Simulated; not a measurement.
# SbSc, a composed functional: a self-consistent calculation at fixed positions

Program: an electronic-structure code (development build), plane waves with its own PAW datasets. The cell is a known structure type with other elements put in, at an estimated volume. It was generated, and needn't be a real material.

## Input

Lengths are in Å, energies in eV and positions fractional. Keys for the starting density, mixing and convergence are left out.

```yaml
crystal:
  lattice:
    - [0.0, 2.917427, 2.917427]
    - [2.917427, 0.0, 2.917427]
    - [2.917427, 2.917427, 0.0]
  atoms:
    - { symbol: Sb, position: [0.0, 0.0, 0.0] }
    - { symbol: Sc, position: [0.5, 0.5, 0.5] }
kpoints:
  mp_grid: { grid: [5, 5, 5], shift: [0.0, 0.0, 0.0] }
magnetization:
  spin_polarized: false
scf:
  occupations: { method: fermi_dirac }
  lower_state_search: "off"
hamiltonian:
  pseudopotentials: { kind: paw }
  xc: { exchange: slater, correlation: pbe }
basis:
  ecutwfc: 420
```

## Result

- Free energy: -8346.8424 eV per cell, -4173.4212 eV per atom (its zero depends on the PAW datasets)
- Energy extrapolated to zero smearing: -8346.8342 eV per cell
- Valence electrons: 26
- k-points at the start of the run: 10
- Spin: not polarised

Electrons near each atom are the smooth valence density's integral over a sphere (radii in Å: Sb 1.40, Sc 1.40). The spheres may overlap, only waves up to 11 Å⁻¹ are summed, and the values aren't ionic charges.

| Atom | Electrons |
|---|---|
| Sb 1 | 13.28 |
| Sc 2 | 9.50 |

Long-wave Fourier components of the smooth valence density, as its integral over the cell times exp(-iG·r), in electrons:

| h k l | d, Å | Re | Im |
|---|---|---|---|
| 0 0 1 | 3.369 | 2.88 | 0.00 |
| 0 1 0 | 3.369 | 2.88 | 0.00 |
| 1 0 0 | 3.369 | 2.88 | 0.00 |
| 1 1 1 | 3.369 | 2.88 | 0.00 |
| 0 1 1 | 2.917 | 14.7 | 0.00 |
| 1 0 1 | 2.917 | 14.7 | 0.00 |
| 1 1 0 | 2.917 | 14.7 | 0.00 |
| 1 2 1 | 2.063 | 10.3 | 0.00 |
| 2 1 1 | 2.063 | 10.3 | 0.00 |
| 0 1 -1 | 2.063 | 10.3 | 0.00 |
| 1 0 -1 | 2.063 | 10.3 | 0.00 |
| 1 1 2 | 2.063 | 10.3 | 0.00 |
| 1 -1 0 | 2.063 | 10.3 | 0.00 |
| 0 1 2 | 1.759 | 1.56 | 0.00 |

This state isn't known to be the ground state.
